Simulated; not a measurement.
# NiCl2, PBE: a self-consistent calculation at fixed positions

Program: an electronic-structure code (development build), plane waves with its own PAW datasets. The cell is strained, with displaced atoms. It was generated, and needn't be a real material.

## Input

Lengths are in Å, energies in eV and positions fractional. Keys for the starting density, mixing and convergence are left out.

```yaml
crystal:
  lattice:
    - [3.539371, -0.120785, 0.083466]
    - [-1.874288, 2.965825, -0.031328]
    - [0.205861, -1.917357, 6.083393]
  atoms:
    - { symbol: Ni, position: [0.070611, 0.992983, 0.990639] }
    - { symbol: Cl, position: [0.218054, 0.471997, 0.71133] }
    - { symbol: Cl, position: [0.615034, 0.457643, 0.28155] }
kpoints:
  mp_grid: { grid: [6, 6, 3], shift: [0.5, 0.5, 0.5] }
magnetization:
  spin_polarized: false
scf:
  occupations: { method: fermi_dirac }
  lower_state_search: "off"
hamiltonian:
  pseudopotentials: { kind: paw }
  xc: pbe
basis:
  ecutwfc: 420
```

## Result

- Free energy: -7998.8297 eV per cell, -2666.2766 eV per atom (its zero depends on the PAW datasets)
- Energy extrapolated to zero smearing: -7998.7231 eV per cell
- Valence electrons: 32
- k-points at the start of the run: 54
- Spin: not polarised

Electrons near each atom are the smooth valence density's integral over a sphere (radii in Å: Ni 1.38, Cl 1.28). The spheres may overlap, only waves up to 11 Å⁻¹ are summed, and the values aren't ionic charges.

| Atom | Electrons |
|---|---|
| Ni 1 | 17.08 |
| Cl 2 | 6.10 |
| Cl 3 | 6.12 |

Long-wave Fourier components of the smooth valence density, as its integral over the cell times exp(-iG·r), in electrons:

| h k l | d, Å | Re | Im |
|---|---|---|---|
| 0 0 1 | 6.085 | 13.9 | 0.90 |
| 1 -1 0 | 3.052 | 13.8 | -5.79 |
| 0 0 2 | 3.043 | 7.01 | 1.31 |
| 1 -1 1 | 2.980 | 5.77 | -7.83 |
| 1 0 0 | 2.908 | 10.1 | -6.79 |
| 0 1 -1 | 2.860 | 14.8 | 0.13 |
| 0 1 0 | 2.771 | 7.03 | -0.79 |
| 1 0 -1 | 2.752 | 6.79 | -8.80 |
| 1 -1 -1 | 2.530 | 14.9 | -5.20 |
| 1 0 1 | 2.513 | 15.7 | -2.03 |
| 0 1 -2 | 2.438 | 16.2 | -0.15 |
| 1 -1 2 | 2.413 | 11.8 | -4.18 |
| 0 1 1 | 2.281 | 12.2 | 1.34 |
| 1 0 -2 | 2.236 | 12.0 | -4.91 |

This state isn't known to be the ground state.
